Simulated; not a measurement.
# SnTl2Cl6, r2SCAN: a self-consistent calculation at fixed positions

Program: an electronic-structure code (development build), plane waves with its own PAW datasets. The cell is a slab in vacuum. It was generated, and needn't be a real material.

## Input

Lengths are in Å, energies in eV and positions fractional. Keys for the starting density, mixing and convergence are left out.

```yaml
crystal:
  lattice:
    - [7.394334, 0.0, 0.0]
    - [-0.070929, 6.93838, 0.0]
    - [0.0, 0.0, 13.246737]
  atoms:
    - { symbol: Sn, position: [0.368273, 0.567993, 0.287569] }
    - { symbol: Tl, position: [0.394309, 0.0785, 0.117768] }
    - { symbol: Tl, position: [0.904141, 0.600834, 0.100859] }
    - { symbol: Cl, position: [0.657984, 0.855506, 0.294408] }
    - { symbol: Cl, position: [0.897859, 0.085475, 0.082866] }
    - { symbol: Cl, position: [0.143198, 0.369403, 0.2906] }
    - { symbol: Cl, position: [0.37902, 0.564298, 0.081373] }
    - { symbol: Cl, position: [0.596035, 0.361567, 0.313007] }
    - { symbol: Cl, position: [0.115838, 0.842803, 0.311234] }
kpoints:
  mp_grid: { grid: [3, 3, 1], shift: [0.5, 0.5, 0.0] }
magnetization:
  spin_polarized: false
scf:
  occupations: { method: methfessel_paxton, width: 0.0113 }
  lower_state_search: "off"
hamiltonian:
  pseudopotentials: { kind: paw }
  xc: r2scan
basis:
  ecutwfc: 500
```

## Result

- Free energy: -35464.3213 eV per cell, -3940.4801 eV per atom (its zero depends on the PAW datasets)
- Energy extrapolated to zero smearing: -35464.3213 eV per cell
- Valence electrons: 82
- k-points at the start of the run: 5
- Spin: not polarised

Electrons near each atom are the smooth valence density's integral over a sphere (radii in Å: Sn 1.40, Tl 1.40, Cl 1.28). The spheres may overlap, only waves up to 11 Å⁻¹ are summed, and the values aren't ionic charges.

| Atom | Electrons |
|---|---|
| Sn 1 | 12.26 |
| Tl 2 | 11.06 |
| Tl 3 | 11.06 |
| Cl 4 | 6.07 |
| Cl 5 | 6.13 |
| Cl 6 | 6.33 |
| Cl 7 | 6.14 |
| Cl 8 | 6.25 |
| Cl 9 | 6.09 |

Long-wave Fourier components of the smooth valence density, as its integral over the cell times exp(-iG·r), in electrons:

| h k l | d, Å | Re | Im |
|---|---|---|---|
| 0 0 1 | 13.247 | 19.1 | -61.1 |
| 1 0 0 | 7.394 | -7.21 | -10.2 |
| 0 1 0 | 6.938 | -11.2 | 6.39 |
| 0 0 2 | 6.623 | -19.2 | -11.9 |
| 1 0 1 | 6.456 | -6.33 | 9.52 |
| 1 0 -1 | 6.456 | 13.3 | -6.32 |
| 0 1 1 | 6.146 | 7.98 | 9.12 |
| 0 1 -1 | 6.146 | -3.02 | -10.8 |
| 1 -1 0 | 5.086 | 2.88 | 1.91 |
| 1 1 0 | 5.034 | 0.71 | 9.15 |
| 1 0 2 | 4.933 | 10.9 | 4.16 |
| 1 0 -2 | 4.933 | 5.83 | 12.4 |
| 0 1 2 | 4.791 | 5.32 | -9.30 |
| 0 1 -2 | 4.791 | 9.98 | 2.05 |

This state isn't known to be the ground state.
